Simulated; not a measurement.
# Ru2O4, r2SCAN +U: a self-consistent calculation at fixed positions

Program: an electronic-structure code (development build), plane waves with its own PAW datasets. The cell is a known structure type with other elements put in, at an estimated volume. It was generated, and needn't be a real material.

## Input

Lengths are in Å, energies in eV and positions fractional. Keys for the starting density, mixing and convergence are left out.

```yaml
crystal:
  lattice:
    - [4.68359656, 0.0, 0.0]
    - [0.0, 4.68359656, 0.0]
    - [0.0, 0.0, 3.07877005]
  symmetry: { detect: false, time_reversal: true }
  atoms:
    - { symbol: Ru, position: [0.0, 0.0, 0.0], spin: 4.0 }
    - { symbol: Ru, position: [0.5, 0.5, 0.5], spin: 4.0 }
    - { symbol: O, position: [0.304, 0.304, 0.0] }
    - { symbol: O, position: [0.696, 0.696, 0.0] }
    - { symbol: O, position: [0.804, 0.196, 0.5] }
    - { symbol: O, position: [0.196, 0.804, 0.5] }
kpoints:
  mp_grid: { grid: [4, 4, 6], shift: [0.0, 0.0, 0.0] }
magnetization:
  spin_polarized: true
scf:
  occupations: { method: fermi_dirac, width: 0.0221 }
hamiltonian:
  pseudopotentials: { kind: paw }
  xc: r2scan
  hubbard:
    projectors: all-electron-ortho-atomic
    sites: [{ species: Ru, l: d, u_eff: 2.18 }]
basis:
  ecutwfc: 500
```

## Result

- Free energy: -14048.8301 eV per cell, -2341.4717 eV per atom (its zero depends on the PAW datasets)
- Energy extrapolated to zero smearing: -14048.8301 eV per cell
- Valence electrons: 56
- k-points at the start of the run: 52
- Spin: collinear
- Total spin moment of the cell: about 0.0 μB

Electrons near each atom are the smooth valence density's integral over a sphere (radii in Å: Ru 1.40, O 0.95). The spheres may overlap, only waves up to 11 Å⁻¹ are summed, and the values aren't ionic charges. The spin moments are the program's own, from other spheres that don't overlap.

| Atom | Electrons | Spin moment, μB |
|---|---|---|
| Ru 1 | 15.41 | 1.16 |
| Ru 2 | 15.41 | -1.16 |
| O 3 | 5.73 | -0.03 |
| O 4 | 5.73 | -0.03 |
| O 5 | 5.73 | 0.03 |
| O 6 | 5.73 | 0.03 |

Long-wave Fourier components of the smooth valence density, as its integral over the cell times exp(-iG·r), in electrons:

| h k l | d, Å | Re | Im |
|---|---|---|---|
| 1 1 0 | 3.312 | 22.4 | 0.00 |
| 1 -1 0 | 3.312 | 22.4 | 0.00 |
| 0 1 1 | 2.573 | 10.9 | 0.00 |
| 0 1 -1 | 2.573 | 10.9 | 0.00 |
| 1 0 1 | 2.573 | 10.9 | 0.00 |
| 1 0 -1 | 2.573 | 10.9 | 0.00 |
| 0 2 0 | 2.342 | 3.33 | 0.00 |
| 2 0 0 | 2.342 | 3.33 | 0.00 |
| 1 1 1 | 2.255 | -12.3 | 0.00 |
| 1 1 -1 | 2.255 | -12.3 | 0.00 |
| 1 -1 1 | 2.255 | 12.3 | 0.00 |
| 1 -1 -1 | 2.255 | 12.3 | 0.00 |
| 1 2 0 | 2.095 | 7.77 | 0.00 |
| 1 -2 0 | 2.095 | -7.77 | 0.00 |

This state isn't known to be the ground state.
